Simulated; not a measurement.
# H2Y, PBE: a self-consistent calculation at fixed positions

Program: an electronic-structure code (development build), plane waves with its own PAW datasets. The cell is a known structure type with other elements put in, at an estimated volume. It was generated, and needn't be a real material.

## Input

Lengths are in Å, energies in eV and positions fractional. Keys for the starting density, mixing and convergence are left out.

```yaml
crystal:
  lattice:
    - [-1.93837, 1.93837, 2.475234]
    - [1.93837, -1.93837, 2.475234]
    - [1.93837, 1.93837, -2.475234]
  atoms:
    - { symbol: H, position: [0.75, 0.25, 0.5] }
    - { symbol: H, position: [0.25, 0.75, 0.5] }
    - { symbol: "Y", position: [0.0, 0.0, 0.0] }
kpoints:
  mp_grid: { grid: [6, 6, 7], shift: [0.5, 0.5, 0.0] }
magnetization:
  spin_polarized: false
scf:
  occupations: { method: cold, width: 0.0612 }
  lower_state_search: "off"
hamiltonian:
  pseudopotentials: { kind: paw }
  xc: pbe
basis:
  ecutwfc: 420
```

## Result

- Free energy: -3882.4655 eV per cell, -1294.1552 eV per atom (its zero depends on the PAW datasets)
- Energy extrapolated to zero smearing: -3882.4654 eV per cell
- Valence electrons: 13
- k-points at the start of the run: 75
- Spin: not polarised

Electrons near each atom are the smooth valence density's integral over a sphere (radii in Å: H 0.66, Y 1.40). The spheres may overlap, only waves up to 11 Å⁻¹ are summed, and the values aren't ionic charges.

| Atom | Electrons |
|---|---|
| H 1 | 0.67 |
| H 2 | 0.67 |
| Y 3 | 8.84 |

Long-wave Fourier components of the smooth valence density, as the integral over the cell of the density times exp(-iG·r), in electrons:

| h k l | d, Å | Re | Im |
|---|---|---|---|
| 0 1 0 | 3.052 | 5.29 | 0.00 |
| 0 1 -1 | 3.052 | 5.29 | 0.00 |
| 1 0 0 | 3.052 | 5.29 | 0.00 |
| 1 0 -1 | 3.052 | 5.29 | 0.00 |
| 1 -1 0 | 2.741 | 3.33 | 0.00 |
| 0 0 1 | 2.741 | 3.33 | 0.00 |
| 1 1 -1 | 2.475 | 2.88 | 0.00 |
| 1 -1 -1 | 1.938 | 3.61 | 0.00 |
| 1 -1 1 | 1.938 | 3.61 | 0.00 |
| 0 2 -1 | 1.837 | 3.21 | 0.00 |
| 1 1 0 | 1.837 | 3.21 | 0.00 |
| 2 0 -1 | 1.837 | 3.21 | 0.00 |
| 1 1 -2 | 1.837 | 3.21 | 0.00 |
| 1 -2 0 | 1.636 | 1.72 | 0.00 |

This state isn't known to be the ground state.
